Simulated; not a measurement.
# Rb2O2Pd, LDA +U: a self-consistent calculation at fixed positions

Program: an electronic-structure code (development build), plane waves with its own PAW datasets. The cell is a known structure type with other elements put in, then strained and with its atoms displaced. It was generated, and needn't be a real material.

## Input

Lengths are in Å, energies in eV and positions fractional. Keys for the starting density, mixing and convergence are left out.

```yaml
crystal:
  lattice:
    - [0.038247, 4.17563, -0.04075]
    - [4.273018, 0.038247, -0.006689]
    - [2.166186, 2.171232, -6.750152]
  atoms:
    - { symbol: Rb, position: [0.366485, 0.375118, 0.321192] }
    - { symbol: Rb, position: [0.633626, 0.677127, 0.698633] }
    - { symbol: O, position: [0.109776, 0.108619, 0.77489] }
    - { symbol: O, position: [0.879351, 0.909756, 0.247408] }
    - { symbol: Pd, position: [0.974327, 0.005627, 0.014834], spin: 1.0 }
kpoints:
  mp_grid: { grid: [5, 5, 3], shift: [0.0, 0.0, 0.0] }
magnetization:
  spin_polarized: true
scf:
  occupations: { method: tetrahedron }
hamiltonian:
  pseudopotentials: { kind: paw }
  xc: lda
  hubbard:
    projectors: all-electron-ortho-atomic
    sites: [{ species: Pd, l: d, u_eff: 3.8 }, { species: O, l: p, u_eff: 0.0 }]
    v: [{ species: [Pd, O], l: [d, p], v: 1.41, r_cut: 1.886 }]
basis:
  ecutwfc: 420
```

## Result

- Free energy: -14292.0517 eV per cell, -2858.4103 eV per atom (its zero depends on the PAW datasets)
- Valence electrons: 48
- k-points at the start of the run: 38
- Spin: collinear
- Total spin moment of the cell: about 2.0 μB

Electrons near each atom are the smooth valence density's integral over a sphere (radii in Å: Rb 1.40, O 0.95, Pd 1.40). The spheres may overlap, only waves up to 11 Å⁻¹ are summed, and the values aren't ionic charges. The spin moments are the program's own, from other spheres that don't overlap.

| Atom | Electrons | Spin moment, μB |
|---|---|---|
| Rb 1 | 7.45 | 0.01 |
| Rb 2 | 7.45 | 0.01 |
| O 3 | 5.84 | 0.36 |
| O 4 | 5.94 | 0.36 |
| Pd 5 | 19.41 | 0.64 |

Long-wave Fourier components of the smooth valence density, as its integral over the cell times exp(-iG·r), in electrons:

| h k l | d, Å | Re | Im |
|---|---|---|---|
| 0 0 1 | 6.726 | 11.8 | -1.23 |
| 0 1 1 | 4.075 | 14.6 | -1.28 |
| 0 1 0 | 4.069 | 15.8 | 0.10 |
| 1 0 1 | 4.009 | 16.4 | 1.00 |
| 1 0 0 | 3.965 | 13.8 | 2.48 |
| 0 0 2 | 3.363 | -3.75 | -0.17 |
| 0 1 2 | 3.098 | 13.4 | -3.76 |
| 0 1 -1 | 3.089 | 15.3 | -0.23 |
| 1 0 2 | 3.085 | 14.6 | -0.73 |
| 1 0 -1 | 3.026 | 13.7 | 2.87 |
| 1 1 1 | 3.013 | 28.4 | -2.31 |
| 1 -1 0 | 2.959 | 27.9 | 4.34 |
| 1 1 2 | 2.766 | 6.33 | 0.58 |
| 1 1 0 | 2.734 | 10.6 | 1.56 |

This state isn't known to be the ground state.
